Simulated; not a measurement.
# C4P4, a composed functional: a self-consistent calculation at fixed positions

Program: an electronic-structure code (development build), plane waves with its own PAW datasets. The cell is a known structure type with other elements put in, at an estimated volume. It was generated, and needn't be a real material.

## Input

Lengths are in Å, energies in eV and positions fractional. Keys for the starting density, mixing and convergence are left out.

```yaml
crystal:
  lattice:
    - [3.164443, 0.0, 0.0]
    - [-1.582222, 2.740491, 0.0]
    - [0.0, 0.0, 10.584176]
  atoms:
    - { symbol: C, position: [0.33333, 0.66667, 0.125] }
    - { symbol: C, position: [0.66666, 0.33333, 0.625] }
    - { symbol: C, position: [0.33333, 0.66667, 0.375] }
    - { symbol: C, position: [0.66667, 0.33334, 0.875] }
    - { symbol: P, position: [0.0, 0.0, 0.0] }
    - { symbol: P, position: [0.0, 0.0, 0.5] }
    - { symbol: P, position: [0.66667, 0.33333, 0.25] }
    - { symbol: P, position: [0.33334, 0.66667, 0.75] }
kpoints:
  mp_grid: { grid: [5, 5, 1], shift: [0, 0, 0] }
magnetization:
  spin_polarized: false
scf:
  occupations: { method: cold, width: 0.1691 }
hamiltonian:
  pseudopotentials: { kind: paw }
  xc: { exchange: pbesol, correlation: pbesol, exx: { coeff: 0.247 } }
basis:
  ecutwfc: 420
```

## Result

The hybrid ran on the mesh above. Its free energy and density were then corrected to a 7×7×2 mesh, by adding the change that a PBEsol run showed between the two meshes.

- Free energy: -3957.5508 eV per cell, -494.6939 eV per atom (its zero depends on the PAW datasets)
- Valence electrons: 36
- k-points at the start of the run: 5
- Spin: not polarised

Electrons near each atom are the smooth valence density's integral over a sphere (radii in Å: C 1.06, P 1.39). The spheres may overlap, only waves up to 11 Å⁻¹ are summed, and the values aren't ionic charges.

| Atom | Electrons |
|---|---|
| C 1 | 3.51 |
| C 2 | 3.51 |
| C 3 | 3.51 |
| C 4 | 3.51 |
| P 5 | 4.44 |
| P 6 | 4.44 |
| P 7 | 4.43 |
| P 8 | 4.43 |

Long-wave Fourier components of the smooth valence density, as its integral over the cell times exp(-iG·r), in electrons:

| h k l | d, Å | Re | Im |
|---|---|---|---|
| 0 0 2 | 5.292 | 0.06 | 0.00 |
| 0 1 0 | 2.740 | -2.82 | 0.00 |
| 1 0 0 | 2.740 | -2.82 | 0.00 |
| 1 -1 0 | 2.740 | -2.82 | 0.00 |
| 1 -1 1 | 2.653 | 2.74 | 0.00 |
| 1 -1 -1 | 2.653 | -2.74 | 0.00 |
| 0 1 1 | 2.653 | 2.74 | 0.00 |
| 0 1 -1 | 2.653 | -2.74 | 0.00 |
| 1 0 1 | 2.653 | -2.74 | 0.00 |
| 1 0 -1 | 2.653 | 2.74 | 0.00 |
| 0 0 4 | 2.646 | -3.18 | 0.00 |
| 0 1 2 | 2.433 | 2.69 | 0.00 |
| 0 1 -2 | 2.433 | 2.69 | 0.00 |
| 1 0 2 | 2.433 | 2.69 | 0.00 |

This state isn't known to be the ground state.
